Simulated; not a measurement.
# Sn7O16, r2SCAN +U: a self-consistent calculation at fixed positions

Program: an electronic-structure code (development build), plane waves with its own PAW datasets. The cell is a crystal's, with a point defect. It was generated, and needn't be a real material.

## Input

Lengths are in Å, energies in eV and positions fractional. Keys for the starting density, mixing and convergence are left out.

```yaml
crystal:
  lattice:
    - [4.79970322, 4.79970322, 0.0]
    - [-4.79970322, 4.79970322, 0.0]
    - [0.0, 0.0, 6.33560825]
  atoms:
    - { symbol: Sn, position: [0.0, 0.020211945, 0.499473743] }
    - { symbol: Sn, position: [0.5, 0.5, 0.0] }
    - { symbol: Sn, position: [0.5, 0.5, 0.5] }
    - { symbol: Sn, position: [0.5, 0.0, 0.25] }
    - { symbol: Sn, position: [0.5, 0.0, 0.75] }
    - { symbol: Sn, position: [0.0, 0.485248326, 0.249602752] }
    - { symbol: Sn, position: [0.0, 0.485248326, 0.750397248] }
    - { symbol: O, position: [0.313772567, 0.0, 0.0] }
    - { symbol: O, position: [0.304, 0.0, 0.5] }
    - { symbol: O, position: [0.804, 0.5, 0.0] }
    - { symbol: O, position: [0.804, 0.5, 0.5] }
    - { symbol: O, position: [0.686227433, 0.0, 0.0] }
    - { symbol: O, position: [0.696, 0.0, 0.5] }
    - { symbol: O, position: [0.196, 0.5, 0.0] }
    - { symbol: O, position: [0.196, 0.5, 0.5] }
    - { symbol: O, position: [0.5, 0.696, 0.25] }
    - { symbol: O, position: [0.5, 0.696, 0.75] }
    - { symbol: O, position: [0.0, 0.202285449, 0.258017155] }
    - { symbol: O, position: [0.0, 0.202285449, 0.741982845] }
    - { symbol: O, position: [0.5, 0.304, 0.25] }
    - { symbol: O, position: [0.5, 0.304, 0.75] }
    - { symbol: O, position: [0.0, 0.797714551, 0.258017155], spin: 1.0 }
    - { symbol: O, position: [0.0, 0.797714551, 0.741982845], spin: 1.0 }
kpoints:
  mp_grid: { grid: [3, 3, 3], shift: [0.0, 0.0, 0.0] }
magnetization:
  spin_polarized: true
scf:
  occupations: { method: fermi_dirac, width: 0.0647 }
hamiltonian:
  pseudopotentials: { kind: paw }
  xc: r2scan
  hubbard:
    projectors: all-electron-ortho-atomic
    sites: [{ species: O, l: p, u_eff: 8.77 }]
basis:
  ecutwfc: 500
total_charge: -2
```

## Result

- Free energy: -51298.2616 eV per cell, -2230.3592 eV per atom (its zero depends on the PAW datasets)
- Energy extrapolated to zero smearing: -51298.2616 eV per cell
- Valence electrons: 196
- k-points at the start of the run: 10
- Spin: collinear
- Total spin moment of the cell: about 2.0 μB

Electrons near each atom are the smooth valence density's integral over a sphere (radii in Å: Sn 1.40, O 0.95). The spheres may overlap, only waves up to 11 Å⁻¹ are summed, and the values aren't ionic charges. The spin moments are the program's own, from other spheres that don't overlap.

| Atom | Electrons | Spin moment, μB |
|---|---|---|
| Sn 1 | 12.58 | 0.00 |
| Sn 2 | 12.50 | 0.00 |
| Sn 3 | 12.54 | 0.00 |
| Sn 4 | 12.63 | 0.00 |
| Sn 5 | 12.63 | 0.00 |
| Sn 6 | 12.66 | 0.00 |
| Sn 7 | 12.66 | 0.00 |
| O 8 | 5.85 | 0.01 |
| O 9 | 5.93 | 0.01 |
| O 10 | 5.92 | 0.00 |
| O 11 | 5.94 | 0.00 |
| O 12 | 5.85 | 0.01 |
| O 13 | 5.93 | 0.01 |
| O 14 | 5.92 | 0.00 |
| O 15 | 5.94 | 0.00 |
| O 16 | 5.93 | 0.00 |
| O 17 | 5.93 | 0.00 |
| O 18 | 5.91 | 0.00 |
| O 19 | 5.91 | 0.00 |
| O 20 | 5.93 | 0.00 |
| O 21 | 5.93 | 0.00 |
| O 22 | 5.52 | 0.86 |
| O 23 | 5.51 | 0.86 |

Long-wave Fourier components of the smooth valence density, as its integral over the cell times exp(-iG·r), in electrons:

| h k l | d, Å | Re | Im |
|---|---|---|---|
| 0 1 0 | 6.788 | -12.4 | -4.24 |
| 1 0 0 | 6.788 | -12.7 | 0.00 |
| 0 0 1 | 6.336 | -12.3 | -0.04 |
| 1 1 0 | 4.800 | -12.1 | -3.88 |
| 1 -1 0 | 4.800 | -12.1 | 3.88 |
| 0 1 1 | 4.632 | -10.2 | 1.32 |
| 0 1 -1 | 4.632 | -10.2 | 1.39 |
| 1 0 1 | 4.632 | -12.0 | -0.03 |
| 1 0 -1 | 4.632 | -12.0 | 0.03 |
| 1 1 1 | 3.826 | -10.2 | 1.21 |
| 1 1 -1 | 3.826 | -10.2 | 1.27 |
| 1 -1 1 | 3.826 | -10.2 | -1.27 |
| 1 -1 -1 | 3.826 | -10.2 | -1.21 |
| 0 2 0 | 3.394 | 68.6 | 0.58 |

This state isn't known to be the ground state.
